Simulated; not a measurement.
# MnAu2, r2SCAN: a self-consistent calculation at fixed positions

Program: an electronic-structure code (development build), plane waves with its own PAW datasets. The cell matches entry 2310083 of the Crystallography Open Database, at 1.020 times its volume per atom.

## Input

Lengths are in Å, energies in eV and positions fractional. Keys for the starting density, mixing and convergence are left out.

```yaml
crystal:
  lattice:
    - [0.0, 3.384971, 0.0]
    - [3.384971, 0.0, 0.0]
    - [1.692486, 1.692486, -4.324067]
  atoms:
    - { symbol: Mn, position: [0.0, 0.0, 0.0] }
    - { symbol: Au, position: [0.35, 0.35, 0.3] }
    - { symbol: Au, position: [0.65, 0.65, 0.7] }
kpoints:
  mp_grid: { grid: [6, 6, 4], shift: [0.5, 0.5, 0.5] }
magnetization:
  spin_polarized: false
scf:
  occupations: { method: methfessel_paxton, width: 0.0715 }
  lower_state_search: "off"
hamiltonian:
  pseudopotentials: { kind: paw }
  xc: r2scan
basis:
  ecutwfc: 500
```

## Result

- Free energy: -30228.6299 eV per cell, -10076.2100 eV per atom (its zero depends on the PAW datasets)
- Energy extrapolated to zero smearing: -30228.6291 eV per cell
- Valence electrons: 53
- k-points at the start of the run: 42
- Spin: not polarised

Electrons near each atom are the smooth valence density's integral over a sphere (radii in Å: Mn 1.40, Au 1.40). The spheres may overlap, only waves up to 11 Å⁻¹ are summed, and the values aren't ionic charges.

| Atom | Electrons |
|---|---|
| Mn 1 | 14.29 |
| Au 2 | 17.95 |
| Au 3 | 17.95 |

Long-wave Fourier components of the smooth valence density, as its integral over the cell times exp(-iG·r), in electrons:

| h k l | d, Å | Re | Im |
|---|---|---|---|
| 0 0 1 | 4.324 | 3.19 | 0.00 |
| 0 1 1 | 3.152 | -3.69 | 0.00 |
| 1 0 1 | 3.152 | -3.69 | 0.00 |
| 0 1 0 | 3.152 | -3.69 | 0.00 |
| 1 0 0 | 3.152 | -3.69 | 0.00 |
| 1 1 1 | 2.393 | 27.1 | 0.00 |
| 1 -1 0 | 2.393 | 27.1 | 0.00 |
| 0 1 2 | 2.195 | 23.7 | 0.00 |
| 1 0 2 | 2.195 | 23.7 | 0.00 |
| 0 1 -1 | 2.195 | 23.7 | 0.00 |
| 1 0 -1 | 2.195 | 23.7 | 0.00 |
| 0 0 2 | 2.162 | -4.94 | 0.00 |
| 1 1 0 | 2.094 | 3.15 | 0.00 |
| 1 1 2 | 2.094 | 3.14 | 0.00 |

A later search on this cell and these settings reached a state 1.1 meV per atom lower, so the state above isn't the ground state.
